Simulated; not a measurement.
# Si4O2N4, r2SCAN: a self-consistent calculation at fixed positions

Program: an electronic-structure code (development build), plane waves with its own PAW datasets. The cell is strained, with displaced atoms. It was generated, and needn't be a real material.

## Input

Lengths are in Å, energies in eV and positions fractional. Keys for the starting density, mixing and convergence are left out.

```yaml
crystal:
  lattice:
    - [4.471176, 2.758362, 0.200287]
    - [4.539848, -2.86924, 0.143795]
    - [-0.188122, -0.049868, -4.868991]
  atoms:
    - { symbol: Si, position: [0.331345, 0.024489, 0.733898] }
    - { symbol: Si, position: [0.657548, 0.982338, 0.22961] }
    - { symbol: Si, position: [0.973872, 0.672936, 0.728938] }
    - { symbol: Si, position: [0.02401, 0.332763, 0.228232] }
    - { symbol: O, position: [0.223822, 0.77688, 0.779204] }
    - { symbol: O, position: [0.799419, 0.221149, 0.276697] }
    - { symbol: "N", position: [0.332185, 0.092768, 0.374818] }
    - { symbol: "N", position: [0.662344, 0.897814, 0.872211] }
    - { symbol: "N", position: [0.917096, 0.656295, 0.368365] }
    - { symbol: "N", position: [0.098556, 0.346197, 0.875693] }
kpoints:
  mp_grid: { grid: [4, 4, 4], shift: [0.5, 0.0, 0.0] }
magnetization:
  spin_polarized: false
scf:
  occupations: { method: fermi_dirac }
  lower_state_search: "off"
hamiltonian:
  pseudopotentials: { kind: paw }
  xc: r2scan
basis:
  ecutwfc: 500
```

## Result

- Free energy: -5244.8194 eV per cell, -524.4819 eV per atom (its zero depends on the PAW datasets)
- Energy extrapolated to zero smearing: -5244.8194 eV per cell
- Valence electrons: 48
- k-points at the start of the run: 32
- Spin: not polarised

Electrons near each atom are the smooth valence density's integral over a sphere (radii in Å: Si 1.40, O 0.95, N 1.02). The spheres may overlap, only waves up to 11 Å⁻¹ are summed, and the values aren't ionic charges.

| Atom | Electrons |
|---|---|
| Si 1 | 5.71 |
| Si 2 | 5.23 |
| Si 3 | 5.85 |
| Si 4 | 6.30 |
| O 5 | 5.95 |
| O 6 | 5.96 |
| N 7 | 5.34 |
| N 8 | 5.41 |
| N 9 | 5.33 |
| N 10 | 5.29 |

Long-wave Fourier components of the smooth valence density, as the integral over the cell of the density times exp(-iG·r), in electrons:

| h k l | d, Å | Re | Im |
|---|---|---|---|
| 0 0 1 | 4.857 | 0.24 | -0.11 |
| 0 1 0 | 4.825 | 6.29 | 0.22 |
| 1 0 0 | 4.714 | 7.45 | -0.70 |
| 1 1 0 | 4.494 | -10.1 | -0.67 |
| 1 0 -1 | 3.487 | -9.55 | 1.38 |
| 0 1 -1 | 3.463 | 9.70 | 0.07 |
| 1 1 -1 | 3.433 | 0.50 | 0.29 |
| 0 1 1 | 3.385 | -9.87 | 0.04 |
| 1 0 1 | 3.288 | 8.65 | -0.69 |
| 1 1 1 | 3.179 | -0.94 | 0.09 |
| 1 -1 0 | 2.813 | -8.68 | 0.59 |
| 1 2 0 | 2.673 | -5.56 | -0.61 |
| 2 1 0 | 2.617 | -4.18 | 0.31 |
| 1 -1 -1 | 2.457 | 3.89 | 8.05 |

This state isn't known to be the ground state.
